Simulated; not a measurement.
# Ba2S6Ta2, LDA: a self-consistent calculation at fixed positions

Program: an electronic-structure code (development build), plane waves with its own PAW datasets. The cell is a slab in vacuum. It was generated, and needn't be a real material.

## Input

Lengths are in Å, energies in eV and positions fractional. Keys for the starting density, mixing and convergence are left out.

```yaml
crystal:
  lattice:
    - [7.02541, 0.0, 0.0]
    - [-3.668856, 5.668443, 0.0]
    - [0.0, 0.0, 21.19258064]
  atoms:
    - { symbol: Ba, position: [0.356607, 0.682312, 0.53627049] }
    - { symbol: Ba, position: [0.646064, 0.31328, 0.39753571] }
    - { symbol: S, position: [0.189759, 0.323809, 0.40511949] }
    - { symbol: S, position: [0.824526, 0.155432, 0.53803294] }
    - { symbol: S, position: [0.647347, 0.827547, 0.39213102] }
    - { symbol: S, position: [0.838628, 0.647273, 0.54116048] }
    - { symbol: S, position: [0.155284, 0.803806, 0.39292795] }
    - { symbol: S, position: [0.332954, 0.169263, 0.53206677] }
    - { symbol: Ta, position: [0.041431, 0.98259, 0.60786898] }
    - { symbol: Ta, position: [0.012999, 0.995483, 0.46707615] }
kpoints:
  mp_grid: { grid: [3, 3, 1], shift: [0.0, 0.0, 0.0] }
magnetization:
  spin_polarized: false
scf:
  occupations: { method: fermi_dirac }
hamiltonian:
  pseudopotentials: { kind: paw }
  xc: lda
basis:
  ecutwfc: 420
```

## Result

- Free energy: -36147.7317 eV per cell, -3614.7732 eV per atom (its zero depends on the PAW datasets)
- Energy extrapolated to zero smearing: -36147.5667 eV per cell
- Valence electrons: 82
- k-points at the start of the run: 5
- Spin: not polarised

Electrons near each atom are the smooth valence density's integral over a sphere (radii in Å: Ba 1.40, S 1.32, Ta 1.40). The spheres may overlap, only waves up to 11 Å⁻¹ are summed, and the values aren't ionic charges.

| Atom | Electrons |
|---|---|
| Ba 1 | 7.31 |
| Ba 2 | 7.29 |
| S 3 | 5.30 |
| S 4 | 5.22 |
| S 5 | 5.10 |
| S 6 | 5.35 |
| S 7 | 5.17 |
| S 8 | 5.48 |
| Ta 9 | 11.10 |
| Ta 10 | 11.31 |

Long-wave Fourier components of the smooth valence density, as its integral over the cell times exp(-iG·r), in electrons:

| h k l | d, Å | Re | Im |
|---|---|---|---|
| 0 0 1 | 21.193 | -71.1 | -4.98 |
| 0 0 2 | 10.596 | 44.0 | 6.56 |
| 0 0 3 | 7.064 | -13.8 | -3.47 |
| 1 -1 0 | 6.045 | 17.9 | -5.06 |
| 1 0 0 | 5.898 | 16.1 | -3.97 |
| 1 -1 1 | 5.813 | -15.1 | 7.97 |
| 1 -1 -1 | 5.813 | -16.3 | -0.52 |
| 1 0 1 | 5.682 | -12.0 | 9.07 |
| 1 0 -1 | 5.682 | -16.0 | -1.88 |
| 0 1 0 | 5.668 | 19.1 | 1.69 |
| 0 1 1 | 5.476 | -18.2 | 2.97 |
| 0 1 -1 | 5.476 | -14.8 | -5.58 |
| 0 0 4 | 5.298 | -7.47 | -2.57 |
| 1 -1 2 | 5.251 | 9.40 | -5.92 |

This state isn't known to be the ground state.
